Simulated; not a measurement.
# Cu6Sn2, a composed functional: a self-consistent calculation at fixed positions

Program: an electronic-structure code (development build), plane waves with its own PAW datasets. The cell is strained, with displaced atoms. It was generated, and needn't be a real material.

## Input

Lengths are in Å, energies in eV and positions fractional. Keys for the starting density, mixing and convergence are left out.

```yaml
crystal:
  lattice:
    - [5.548238, -0.034596, -0.049571]
    - [-0.027223, 4.455515, 0.064699]
    - [-0.042799, 0.070989, 4.744437]
  atoms:
    - { symbol: Cu, position: [0.965876, 0.496599, 0.71375] }
    - { symbol: Cu, position: [0.509877, 0.005823, 0.347216] }
    - { symbol: Sn, position: [0.997665, 0.990477, 0.306607] }
    - { symbol: Sn, position: [0.460356, 0.469182, 0.715637] }
    - { symbol: Cu, position: [0.261099, 0.936119, 0.829084] }
    - { symbol: Cu, position: [0.741523, 0.010735, 0.827905] }
    - { symbol: Cu, position: [0.761439, 0.519156, 0.20894] }
    - { symbol: Cu, position: [0.273792, 0.458729, 0.154495] }
kpoints:
  mp_grid: { grid: [3, 4, 4], shift: [0.5, 0.5, 0.0] }
magnetization:
  spin_polarized: false
scf:
  occupations: { method: fermi_dirac }
  lower_state_search: "off"
hamiltonian:
  pseudopotentials: { kind: paw }
  xc: { exchange: r2scan, correlation: pbe }
basis:
  ecutwfc: 500
```

## Result

- Free energy: -51859.3883 eV per cell, -6482.4235 eV per atom (its zero depends on the PAW datasets)
- Energy extrapolated to zero smearing: -51859.3660 eV per cell
- Valence electrons: 142
- k-points at the start of the run: 24
- Spin: not polarised

Electrons near each atom are the smooth valence density's integral over a sphere (radii in Å: Cu 1.40, Sn 1.40). The spheres may overlap, only waves up to 11 Å⁻¹ are summed, and the values aren't ionic charges.

| Atom | Electrons |
|---|---|
| Cu 1 | 18.60 |
| Cu 2 | 18.58 |
| Sn 3 | 12.36 |
| Sn 4 | 12.48 |
| Cu 5 | 18.73 |
| Cu 6 | 18.63 |
| Cu 7 | 18.62 |
| Cu 8 | 18.73 |

Long-wave Fourier components of the smooth valence density, as its integral over the cell times exp(-iG·r), in electrons:

| h k l | d, Å | Re | Im |
|---|---|---|---|
| 1 0 0 | 5.547 | -3.50 | 2.26 |
| 0 0 1 | 4.742 | 10.2 | 2.54 |
| 0 1 0 | 4.454 | -0.52 | 0.75 |
| 1 0 -1 | 3.637 | 0.04 | -15.0 |
| 1 0 1 | 3.574 | 4.44 | 3.54 |
| 1 -1 0 | 3.493 | -14.4 | -2.18 |
| 1 1 0 | 3.453 | -12.5 | 3.53 |
| 0 1 1 | 3.295 | -8.62 | 9.64 |
| 0 1 -1 | 3.200 | -1.04 | -7.37 |
| 1 -1 -1 | 2.860 | 8.56 | 19.1 |
| 1 1 1 | 2.807 | 6.88 | 9.62 |
| 1 1 -1 | 2.776 | 8.59 | -2.14 |
| 2 0 0 | 2.774 | -14.2 | 14.6 |
| 1 -1 1 | 2.768 | 4.34 | -9.29 |

This state isn't known to be the ground state.
